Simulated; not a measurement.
# Pb2Ti2O6, PBE +U: a self-consistent calculation at fixed positions

Program: an electronic-structure code (development build), plane waves with its own PAW datasets. The cell is a known structure type with other elements put in, at an estimated volume. It was generated, and needn't be a real material.

## Input

Lengths are in Å, energies in eV and positions fractional. Keys for the starting density, mixing and convergence are left out.

```yaml
crystal:
  lattice:
    - [-3.88193817, 0.0, 0.0]
    - [0.0, -5.52860261, 5.54565288]
    - [0.0, 2.76430131, 2.77282644]
  atoms:
    - { symbol: Pb, position: [0.0, 0.0, 0.0] }
    - { symbol: Pb, position: [0.0, 0.5, 0.0] }
    - { symbol: Ti, position: [0.5, 0.25395, 0.5079] }
    - { symbol: Ti, position: [0.5, 0.75395, 0.5079] }
    - { symbol: O, position: [0.0, 0.24605, 0.4921] }
    - { symbol: O, position: [0.0, 0.74605, 0.4921] }
    - { symbol: O, position: [0.5, 0.496855, 0.50251] }
    - { symbol: O, position: [0.5, 0.996855, 0.50251] }
    - { symbol: O, position: [0.5, 0.251255, 0.99371] }
    - { symbol: O, position: [0.5, 0.751255, 0.99371] }
kpoints:
  mp_grid: { grid: [5, 3, 5], shift: [0.5, 0.5, 0.0] }
magnetization:
  spin_polarized: true
scf:
  occupations: { method: cold, width: 0.0223 }
hamiltonian:
  pseudopotentials: { kind: paw }
  xc: pbe
  hubbard:
    projectors: all-electron-ortho-atomic
    sites:
      - { species: Ti, l: d, u_eff: 2.37 }
      - { species: O, l: p, u_eff: 0.0 }
    v: [{ species: [Ti, O], l: [d, p], v: 1.21, r_cut: 2.283 }]
basis:
  ecutwfc: 420
```

## Result

- Free energy: -32223.6371 eV per cell, -3222.3637 eV per atom (its zero depends on the PAW datasets)
- Energy extrapolated to zero smearing: -32223.6371 eV per cell
- Valence electrons: 88
- k-points at the start of the run: 24
- Spin: collinear, with every site's spin moment under 0.01 μB

Electrons near each atom are the smooth valence density's integral over a sphere (radii in Å: Pb 1.40, Ti 1.40, O 0.95). The spheres may overlap, only waves up to 11 Å⁻¹ are summed, and the values aren't ionic charges.

| Atom | Electrons |
|---|---|
| Pb 1 | 11.81 |
| Pb 2 | 11.81 |
| Ti 3 | 12.09 |
| Ti 4 | 12.09 |
| O 5 | 5.73 |
| O 6 | 5.73 |
| O 7 | 5.72 |
| O 8 | 5.72 |
| O 9 | 5.72 |
| O 10 | 5.72 |

Long-wave Fourier components of the smooth valence density, as its integral over the cell times exp(-iG·r), in electrons:

| h k l | d, Å | Re | Im |
|---|---|---|---|
| 0 0 1 | 3.915 | -8.70 | 0.93 |
| 0 2 0 | 3.915 | -8.70 | 0.93 |
| 1 0 0 | 3.882 | -8.72 | 0.00 |
| 0 2 1 | 2.773 | 18.5 | -0.93 |
| 0 2 -1 | 2.764 | 18.5 | 0.00 |
| 1 0 1 | 2.757 | 18.5 | -1.58 |
| 1 0 -1 | 2.757 | 18.5 | 1.58 |
| 1 2 0 | 2.757 | 18.5 | -1.58 |
| 1 -2 0 | 2.757 | 18.5 | 1.58 |
| 1 2 1 | 2.256 | 20.7 | 2.17 |
| 1 -2 -1 | 2.256 | 20.7 | -2.17 |
| 1 2 -1 | 2.252 | 20.6 | 0.00 |
| 1 -2 1 | 2.252 | 20.6 | 0.00 |
| 0 0 2 | 1.958 | 35.1 | -0.03 |

This state isn't known to be the ground state.
